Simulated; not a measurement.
# O6Ba2YRu, PBE: a self-consistent calculation at fixed positions

Program: an electronic-structure code (development build), plane waves with its own PAW datasets. The cell is strained, with displaced atoms. It was generated, and needn't be a real material.

## Input

Lengths are in Å, energies in eV and positions fractional. Keys for the starting density, mixing and convergence are left out.

```yaml
crystal:
  lattice:
    - [-0.001921, 4.149935, 4.153611]
    - [4.148656, -0.002106, 4.153796]
    - [4.147878, 4.149343, -0.001328]
  atoms:
    - { symbol: O, position: [0.750302, 0.257225, 0.259287] }
    - { symbol: O, position: [0.271646, 0.737205, 0.25679] }
    - { symbol: O, position: [0.259234, 0.739518, 0.734732] }
    - { symbol: O, position: [0.732982, 0.248295, 0.743423] }
    - { symbol: O, position: [0.262862, 0.26952, 0.731202] }
    - { symbol: O, position: [0.760887, 0.728608, 0.255733] }
    - { symbol: Ba, position: [0.252447, 0.25106, 0.246839] }
    - { symbol: Ba, position: [0.748368, 0.750715, 0.75369] }
    - { symbol: "Y", position: [0.005945, 0.997581, 0.994182] }
    - { symbol: Ru, position: [0.496966, 0.507354, 0.497586] }
kpoints:
  mp_grid: { grid: [4, 4, 4], shift: [0.0, 0.0, 0.0] }
magnetization:
  spin_polarized: false
scf:
  occupations: { method: fermi_dirac }
  lower_state_search: "off"
hamiltonian:
  pseudopotentials: { kind: paw }
  xc: pbe
basis:
  ecutwfc: 420
```

## Result

- Free energy: -25040.3039 eV per cell, -2504.0304 eV per atom (its zero depends on the PAW datasets)
- Energy extrapolated to zero smearing: -25040.1831 eV per cell
- Valence electrons: 83
- k-points at the start of the run: 36
- Spin: not polarised

Electrons near each atom are the smooth valence density's integral over a sphere (radii in Å: O 0.95, Ba 1.40, Y 1.40, Ru 1.40). The spheres may overlap, only waves up to 11 Å⁻¹ are summed, and the values aren't ionic charges.

| Atom | Electrons |
|---|---|
| O 1 | 5.66 |
| O 2 | 5.69 |
| O 3 | 5.70 |
| O 4 | 5.67 |
| O 5 | 5.68 |
| O 6 | 5.68 |
| Ba 7 | 7.38 |
| Ba 8 | 7.38 |
| Y 9 | 9.40 |
| Ru 10 | 15.73 |

Long-wave Fourier components of the smooth valence density, as its integral over the cell times exp(-iG·r), in electrons:

| h k l | d, Å | Re | Im |
|---|---|---|---|
| 0 1 0 | 4.795 | -7.16 | 0.63 |
| 1 0 0 | 4.795 | -6.62 | -0.44 |
| 0 0 1 | 4.794 | -6.65 | 0.03 |
| 1 1 1 | 4.792 | -8.04 | 0.24 |
| 1 1 0 | 4.154 | 18.6 | 0.45 |
| 1 0 1 | 4.151 | 18.6 | 0.13 |
| 0 1 1 | 4.149 | 18.6 | 0.75 |
| 0 1 -1 | 2.937 | 12.3 | -0.89 |
| 1 0 -1 | 2.936 | 12.2 | 0.99 |
| 2 1 1 | 2.936 | 12.4 | 0.36 |
| 1 -1 0 | 2.935 | 12.1 | 0.53 |
| 1 2 1 | 2.935 | 12.2 | 0.30 |
| 1 1 2 | 2.933 | 12.3 | -0.08 |
| 1 1 -1 | 2.505 | -2.19 | -0.07 |

This state isn't known to be the ground state.
